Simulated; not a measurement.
# Mg2F6Ti2, PBE: a self-consistent calculation at fixed positions

Program: an electronic-structure code (development build), plane waves with its own PAW datasets. The cell is a known structure type with other elements put in, at an estimated volume. It was generated, and needn't be a real material.

## Input

Lengths are in Å, energies in eV and positions fractional. Keys for the starting density, mixing and convergence are left out.

```yaml
crystal:
  lattice:
    - [3.71104725, 0.0, 3.71104725]
    - [0.0, 3.71104725, 0.0]
    - [3.71104725, 0.0, -3.71104725]
  atoms:
    - { symbol: Mg, position: [0.0, 0.0, 0.0] }
    - { symbol: Mg, position: [0.5, 0.0, 0.5] }
    - { symbol: F, position: [0.25, 0.5, 0.75] }
    - { symbol: F, position: [0.75, 0.5, 0.25] }
    - { symbol: F, position: [0.0, 0.0, 0.5] }
    - { symbol: F, position: [0.5, 0.0, 0.0] }
    - { symbol: F, position: [0.25, 0.5, 0.25] }
    - { symbol: F, position: [0.75, 0.5, 0.75] }
    - { symbol: Ti, position: [0.0, 0.5, 0.5], spin: 1.0 }
    - { symbol: Ti, position: [0.5, 0.5, 0.0], spin: 1.0 }
kpoints:
  mp_grid: { grid: [4, 5, 4], shift: [0.5, 0.5, 0.5] }
magnetization:
  spin_polarized: true
  magnetic_field: 4.81
scf:
  occupations: { method: fermi_dirac, width: 0.0137 }
hamiltonian:
  pseudopotentials: { kind: paw }
  xc: pbe
basis:
  ecutwfc: 420
```

## Result

- Free energy: -13696.6043 eV per cell, -1369.6604 eV per atom (its zero depends on the PAW datasets)
- Energy extrapolated to zero smearing: -13696.6020 eV per cell
- Valence electrons: 86
- k-points at the start of the run: 9
- Spin: collinear
- Total spin moment of the cell: about 3.7 μB

Electrons near each atom are the smooth valence density's integral over a sphere (radii in Å: Mg 1.40, F 0.96, Ti 1.40). The spheres may overlap, only waves up to 11 Å⁻¹ are summed, and the values aren't ionic charges. The spin moments are the program's own, from other spheres that don't overlap.

| Atom | Electrons | Spin moment, μB |
|---|---|---|
| Mg 1 | 8.96 | 0.11 |
| Mg 2 | 8.96 | 0.11 |
| F 3 | 6.86 | 0.03 |
| F 4 | 6.86 | 0.03 |
| F 5 | 6.86 | 0.03 |
| F 6 | 6.86 | 0.03 |
| F 7 | 6.86 | 0.03 |
| F 8 | 6.86 | 0.03 |
| Ti 9 | 13.08 | 0.95 |
| Ti 10 | 13.08 | 0.95 |

Long-wave Fourier components of the smooth valence density, as its integral over the cell times exp(-iG·r), in electrons:

| h k l | d, Å | Re | Im |
|---|---|---|---|
| 1 0 -1 | 3.711 | -13.3 | 0.00 |
| 0 1 0 | 3.711 | -13.3 | 0.00 |
| 1 0 1 | 3.711 | -13.3 | 0.00 |
| 0 0 2 | 2.624 | 16.6 | 0.00 |
| 1 1 -1 | 2.624 | 16.5 | 0.00 |
| 1 -1 -1 | 2.624 | 16.5 | 0.00 |
| 1 1 1 | 2.624 | 16.5 | 0.00 |
| 1 -1 1 | 2.624 | 16.5 | 0.00 |
| 2 0 0 | 2.624 | 16.6 | 0.00 |
| 0 1 2 | 2.143 | 27.0 | 0.00 |
| 0 1 -2 | 2.143 | 27.0 | 0.00 |
| 2 1 0 | 2.143 | 27.0 | 0.00 |
| 2 -1 0 | 2.143 | 27.0 | 0.00 |
| 2 0 -2 | 1.855 | 42.0 | 0.00 |

This state isn't known to be the ground state.
